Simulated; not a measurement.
# O7Mg2P2, PBE: a self-consistent calculation at fixed positions

Program: an electronic-structure code (development build), plane waves with its own PAW datasets. The cell is strained, with displaced atoms. It was generated, and needn't be a real material.

## Input

Lengths are in Å, energies in eV and positions fractional. Keys for the starting density, mixing and convergence are left out.

```yaml
crystal:
  lattice:
    - [3.287601, 4.218393, -0.038507]
    - [3.284875, -4.216256, -0.053478]
    - [1.173125, -0.007548, -4.442438]
  atoms:
    - { symbol: O, position: [0.983201, 0.008594, 0.995628] }
    - { symbol: O, position: [0.374729, 0.060978, 0.288126] }
    - { symbol: O, position: [0.935682, 0.615327, 0.706185] }
    - { symbol: O, position: [0.629471, 0.953301, 0.683476] }
    - { symbol: O, position: [0.095933, 0.421766, 0.287831] }
    - { symbol: Mg, position: [0.286885, 0.664417, 0.502903] }
    - { symbol: Mg, position: [0.677209, 0.315752, 0.490922] }
    - { symbol: P, position: [0.228723, 0.238881, 0.066625] }
    - { symbol: P, position: [0.776108, 0.756339, 0.961899] }
    - { symbol: O, position: [0.390708, 0.376446, 0.780676] }
    - { symbol: O, position: [0.612977, 0.617423, 0.216745] }
kpoints:
  mp_grid: { grid: [4, 4, 4], shift: [0.0, 0.5, 0.5] }
magnetization:
  spin_polarized: false
scf:
  occupations: { method: fermi_dirac }
  lower_state_search: "off"
hamiltonian:
  pseudopotentials: { kind: paw }
  xc: pbe
basis:
  ecutwfc: 420
```

## Result

- Free energy: -9335.9385 eV per cell, -848.7217 eV per atom (its zero depends on the PAW datasets)
- Energy extrapolated to zero smearing: -9335.9385 eV per cell
- Valence electrons: 72
- k-points at the start of the run: 32
- Spin: not polarised

Electrons near each atom are the smooth valence density's integral over a sphere (radii in Å: O 0.95, Mg 1.40, P 1.39). The spheres may overlap, only waves up to 11 Å⁻¹ are summed, and the values aren't ionic charges.

| Atom | Electrons |
|---|---|
| O 1 | 5.98 |
| O 2 | 5.75 |
| O 3 | 5.77 |
| O 4 | 5.65 |
| O 5 | 5.77 |
| Mg 6 | 9.78 |
| Mg 7 | 9.61 |
| P 8 | 8.35 |
| P 9 | 8.89 |
| O 10 | 6.09 |
| O 11 | 6.20 |

Long-wave Fourier components of the smooth valence density, as its integral over the cell times exp(-iG·r), in electrons:

| h k l | d, Å | Re | Im |
|---|---|---|---|
| 1 0 0 | 5.067 | -5.81 | -0.82 |
| 0 1 0 | 5.060 | -8.31 | -0.31 |
| 0 0 1 | 4.426 | -9.92 | -0.83 |
| 1 -1 0 | 4.217 | 0.69 | -0.38 |
| 0 1 1 | 3.760 | 5.83 | 0.74 |
| 1 0 1 | 3.753 | 2.98 | 1.68 |
| 1 1 0 | 3.166 | -0.95 | 5.30 |
| 1 -1 -1 | 3.058 | 20.8 | 0.54 |
| 1 -1 1 | 3.048 | 21.3 | 0.50 |
| 1 0 -1 | 3.029 | 13.3 | -0.10 |
| 0 1 -1 | 3.022 | 11.9 | -0.99 |
| 1 1 1 | 2.982 | -20.7 | -2.54 |
| 2 -1 0 | 2.571 | 7.24 | 3.27 |
| 1 -2 0 | 2.568 | 9.08 | 0.71 |

This state isn't known to be the ground state.
